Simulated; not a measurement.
# V2Pb2O6, r2SCAN +U: a self-consistent calculation at fixed positions

Program: an electronic-structure code (development build), plane waves with its own PAW datasets. The cell matches entry 4000425 of the Crystallography Open Database, at 0.979 times its volume per atom.

## Input

Lengths are in Å, energies in eV and positions fractional. Keys for the starting density, mixing and convergence are left out.

```yaml
crystal:
  lattice:
    - [3.77367315, 0.0, 4.63788258]
    - [0.0, 3.77367315, 0.0]
    - [3.77367315, 0.0, -4.63788258]
  atoms:
    - { symbol: V, position: [0.0, 0.0, 0.0] }
    - { symbol: V, position: [0.5, 0.0, 0.5] }
    - { symbol: Pb, position: [0.0354, 0.5, 0.4646] }
    - { symbol: Pb, position: [0.5354, 0.5, 0.9646] }
    - { symbol: O, position: [0.1903, 0.0, 0.3097] }
    - { symbol: O, position: [0.6903, 0.0, 0.8097] }
    - { symbol: O, position: [0.4403, 0.5, 0.5597] }
    - { symbol: O, position: [0.9403, 0.5, 0.0597] }
    - { symbol: O, position: [0.179, 0.0, 0.821] }
    - { symbol: O, position: [0.679, 0.0, 0.321] }
kpoints:
  mp_grid: { grid: [3, 5, 3], shift: [0.0, 0.5, 0.0] }
magnetization:
  spin_polarized: true
scf:
  occupations: { method: fermi_dirac }
hamiltonian:
  pseudopotentials: { kind: paw }
  xc: r2scan
  hubbard:
    projectors: all-electron-ortho-atomic
    sites:
      - { species: V, l: d, u_eff: 6.53 }
      - { species: O, l: p, u_eff: 2.48 }
basis:
  ecutwfc: 500
```

## Result

- Free energy: -33076.4232 eV per cell, -3307.6423 eV per atom (its zero depends on the PAW datasets)
- Energy extrapolated to zero smearing: -33076.4232 eV per cell
- Valence electrons: 90
- k-points at the start of the run: 23 (the crystal's symmetry wasn't imposed)
- Spin: collinear
- Total spin moment of the cell: about 0.0 μB

Electrons near each atom are the smooth valence density's integral over a sphere (radii in Å: V 1.40, Pb 1.40, O 0.95). The spheres may overlap, only waves up to 11 Å⁻¹ are summed, and the values aren't ionic charges. The spin moments are the program's own, from other spheres that don't overlap.

| Atom | Electrons | Spin moment, μB |
|---|---|---|
| V 1 | 13.34 | -0.82 |
| V 2 | 13.34 | 0.82 |
| Pb 3 | 11.92 | 0.00 |
| Pb 4 | 11.92 | 0.00 |
| O 5 | 5.83 | 0.00 |
| O 6 | 5.83 | 0.00 |
| O 7 | 5.83 | -0.02 |
| O 8 | 5.83 | 0.02 |
| O 9 | 5.79 | 0.14 |
| O 10 | 5.79 | -0.14 |

Long-wave Fourier components of the smooth valence density, as its integral over the cell times exp(-iG·r), in electrons:

| h k l | d, Å | Re | Im |
|---|---|---|---|
| 1 0 -1 | 4.638 | 10.9 | 15.1 |
| 0 1 0 | 3.774 | 10.4 | 0.00 |
| 1 0 1 | 3.774 | 10.4 | 0.00 |
| 0 0 2 | 2.927 | 23.5 | 13.2 |
| 1 1 -1 | 2.927 | 23.5 | -13.2 |
| 1 -1 -1 | 2.927 | 23.5 | -13.2 |
| 2 0 0 | 2.927 | 23.5 | -13.2 |
| 1 1 1 | 2.668 | 19.4 | 0.00 |
| 1 -1 1 | 2.668 | 19.4 | 0.00 |
| 2 0 -2 | 2.319 | 19.8 | 13.7 |
| 0 1 2 | 2.313 | -12.2 | 11.3 |
| 0 1 -2 | 2.313 | -12.2 | -11.3 |
| 2 1 0 | 2.313 | -12.2 | -11.3 |
| 2 -1 0 | 2.313 | -12.2 | -11.3 |

This state isn't known to be the ground state.
